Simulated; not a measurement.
# O7Mg2P2N, r2SCAN: a self-consistent calculation at fixed positions

Program: an electronic-structure code (development build), plane waves with its own PAW datasets. The cell is a crystal's, with a point defect. It was generated, and needn't be a real material.

## Input

Lengths are in Å, energies in eV and positions fractional. Keys for the starting density, mixing and convergence are left out.

```yaml
crystal:
  lattice:
    - [3.221765, 4.097739, -0.004148]
    - [3.266519, -4.132818, -0.029972]
    - [1.119888, -0.019574, -4.349068]
  atoms:
    - { symbol: O, position: [0.002503, 0.005038, 0.004063] }
    - { symbol: O, position: [0.371074, 0.088189, 0.326784] }
    - { symbol: O, position: [0.953894, 0.611774, 0.688847] }
    - { symbol: O, position: [0.594254, 0.920597, 0.694255] }
    - { symbol: O, position: [0.109305, 0.412745, 0.297078] }
    - { symbol: Mg, position: [0.321839, 0.716297, 0.490153] }
    - { symbol: Mg, position: [0.661814, 0.280478, 0.481483] }
    - { symbol: P, position: [0.244336, 0.186976, 0.086984] }
    - { symbol: P, position: [0.786211, 0.809167, 0.925656] }
    - { symbol: O, position: [0.405538, 0.411549, 0.789513] }
    - { symbol: O, position: [0.584579, 0.55803, 0.198218] }
    - { symbol: "N", position: [0.908351, 0.879481, 0.372197] }
kpoints:
  mp_grid: { grid: [4, 4, 4], shift: [0.0, 0.5, 0.0] }
magnetization:
  spin_polarized: false
scf:
  occupations: { method: fermi_dirac, width: 0.0326 }
  lower_state_search: "off"
hamiltonian:
  pseudopotentials: { kind: paw }
  xc: r2scan
basis:
  ecutwfc: 500
```

## Result

- Free energy: -9730.4666 eV per cell, -810.8722 eV per atom (its zero depends on the PAW datasets)
- Energy extrapolated to zero smearing: -9730.4530 eV per cell
- Valence electrons: 77
- k-points at the start of the run: 32
- Spin: not polarised

Electrons near each atom are the smooth valence density's integral over a sphere (radii in Å: O 0.95, Mg 1.40, P 1.39, N 1.02). The spheres may overlap, only waves up to 11 Å⁻¹ are summed, and the values aren't ionic charges.

| Atom | Electrons |
|---|---|
| O 1 | 6.28 |
| O 2 | 6.14 |
| O 3 | 5.66 |
| O 4 | 5.85 |
| O 5 | 5.71 |
| Mg 6 | 10.02 |
| Mg 7 | 9.96 |
| P 8 | 9.08 |
| P 9 | 7.81 |
| O 10 | 5.89 |
| O 11 | 5.86 |
| N 12 | 4.72 |

Long-wave Fourier components of the smooth valence density, as its integral over the cell times exp(-iG·r), in electrons:

| h k l | d, Å | Re | Im |
|---|---|---|---|
| 0 1 0 | 5.011 | -2.06 | 2.20 |
| 1 0 0 | 4.968 | -6.41 | -1.43 |
| 0 0 1 | 4.343 | -14.1 | -4.67 |
| 1 -1 0 | 4.115 | 4.09 | -2.17 |
| 0 1 1 | 3.681 | -2.37 | -2.62 |
| 1 0 1 | 3.647 | 2.85 | -1.50 |
| 1 1 0 | 3.137 | 3.01 | 6.51 |
| 1 -1 -1 | 2.996 | 22.4 | 4.69 |
| 1 0 -1 | 2.990 | 11.7 | 1.70 |
| 0 1 -1 | 2.990 | 8.42 | -1.15 |
| 1 -1 1 | 2.978 | 18.1 | -2.16 |
| 1 1 1 | 2.920 | -12.1 | -5.80 |
| 1 -2 0 | 2.522 | 9.79 | -0.42 |
| 0 2 0 | 2.506 | 1.70 | 2.51 |

This state isn't known to be the ground state.
